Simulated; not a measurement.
# CuPt, PBE: a self-consistent calculation at fixed positions

Program: an electronic-structure code (development build), plane waves with its own PAW datasets. The cell is a known structure type with other elements put in, at an estimated volume. It was generated, and needn't be a real material.

## Input

Lengths are in Å, energies in eV and positions fractional. Keys for the starting density, mixing and convergence are left out.

```yaml
crystal:
  lattice:
    - [2.65813, 0.0, 0.0]
    - [0.0, 2.65813, 0.0]
    - [0.0, 0.0, 3.422197]
  atoms:
    - { symbol: Cu, position: [0.0, 0.0, 0.0] }
    - { symbol: Pt, position: [0.5, 0.5, 0.5] }
kpoints:
  mp_grid: { grid: [7, 7, 5], shift: [0.5, 0.5, 0.0] }
magnetization:
  spin_polarized: false
scf:
  occupations: { method: fermi_dirac }
  lower_state_search: "off"
hamiltonian:
  pseudopotentials: { kind: paw }
  xc: pbe
basis:
  ecutwfc: 420
```

## Result

- Free energy: -19148.1187 eV per cell, -9574.0594 eV per atom (its zero depends on the PAW datasets)
- Energy extrapolated to zero smearing: -19148.0941 eV per cell
- Valence electrons: 37
- k-points at the start of the run: 30
- Spin: not polarised

Electrons near each atom are the smooth valence density's integral over a sphere (radii in Å: Cu 1.40, Pt 1.40). The spheres may overlap, only waves up to 11 Å⁻¹ are summed, and the values aren't ionic charges.

| Atom | Electrons |
|---|---|
| Cu 1 | 19.23 |
| Pt 2 | 17.41 |

Long-wave Fourier components of the smooth valence density, as the integral over the cell of the density times exp(-iG·r), in electrons:

| h k l | d, Å | Re | Im |
|---|---|---|---|
| 0 0 1 | 3.422 | 3.27 | 0.00 |
| 0 1 0 | 2.658 | 4.12 | 0.00 |
| 1 0 0 | 2.658 | 4.12 | 0.00 |
| 0 1 1 | 2.099 | 18.7 | 0.00 |
| 0 1 -1 | 2.099 | 18.7 | 0.00 |
| 1 0 1 | 2.099 | 18.7 | 0.00 |
| 1 0 -1 | 2.099 | 18.7 | 0.00 |
| 1 1 0 | 1.880 | 16.5 | 0.00 |
| 1 -1 0 | 1.880 | 16.5 | 0.00 |
| 0 0 2 | 1.711 | 14.5 | 0.00 |
| 1 1 1 | 1.647 | 5.24 | 0.00 |
| 1 1 -1 | 1.647 | 5.24 | 0.00 |
| 1 -1 1 | 1.647 | 5.24 | 0.00 |
| 1 -1 -1 | 1.647 | 5.24 | 0.00 |

This state isn't known to be the ground state.
